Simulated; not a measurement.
# HO, r2SCAN50: a self-consistent calculation at fixed positions

Program: an electronic-structure code (development build), plane waves with its own PAW datasets. The cell is a known structure type with other elements put in, at an estimated volume. It was generated, and needn't be a real material.

## Input

Lengths are in Å, energies in eV and positions fractional. Keys for the starting density, mixing and convergence are left out.

```yaml
crystal:
  lattice:
    - [0.0, 1.777484, 1.777484]
    - [1.777484, 0.0, 1.777484]
    - [1.777484, 1.777484, 0.0]
  atoms:
    - { symbol: H, position: [0.0, 0.0, 0.0] }
    - { symbol: O, position: [0.5, 0.5, 0.5] }
kpoints:
  mp_grid: { grid: [5, 5, 5], shift: [0, 0, 0] }
magnetization:
  spin_polarized: false
scf:
  occupations: { method: fermi_dirac }
hamiltonian:
  pseudopotentials: { kind: paw }
  xc: r2scan50
basis:
  ecutwfc: 500
```

## Result

The hybrid ran on the mesh above. Its free energy and density were then corrected to a 9×9×9 mesh, by adding the change that an r2SCAN run showed between the two meshes.

- Free energy: -576.6461 eV per cell, -288.3230 eV per atom (its zero depends on the PAW datasets)
- Valence electrons: 7
- k-points at the start of the run: 10
- Spin: not polarised

Electrons near each atom are the smooth valence density's integral over a sphere (radii in Å: H 0.66, O 0.95). The spheres may overlap, only waves up to 11 Å⁻¹ are summed, and the values aren't ionic charges.

| Atom | Electrons |
|---|---|
| H 1 | 0.32 |
| O 2 | 5.35 |

Long-wave Fourier components of the smooth valence density, as its integral over the cell times exp(-iG·r), in electrons:

| h k l | d, Å | Re | Im |
|---|---|---|---|
| 0 0 1 | 2.053 | -2.79 | 0.00 |
| 0 1 0 | 2.053 | -2.79 | 0.00 |
| 1 0 0 | 2.053 | -2.79 | 0.00 |
| 1 1 1 | 2.053 | -2.79 | 0.00 |
| 0 1 1 | 1.778 | 2.55 | 0.00 |
| 1 0 1 | 1.778 | 2.55 | 0.00 |
| 1 1 0 | 1.778 | 2.55 | 0.00 |
| 0 1 -1 | 1.257 | 1.15 | 0.00 |
| 1 0 -1 | 1.257 | 1.15 | 0.00 |
| 1 1 2 | 1.257 | 1.15 | 0.00 |
| 1 2 1 | 1.257 | 1.15 | 0.00 |
| 1 -1 0 | 1.257 | 1.15 | 0.00 |
| 2 1 1 | 1.257 | 1.15 | 0.00 |
| 0 1 2 | 1.072 | -0.62 | 0.00 |

A later search on this cell and these settings reached a state 60 meV per atom lower, so the state above isn't the ground state.
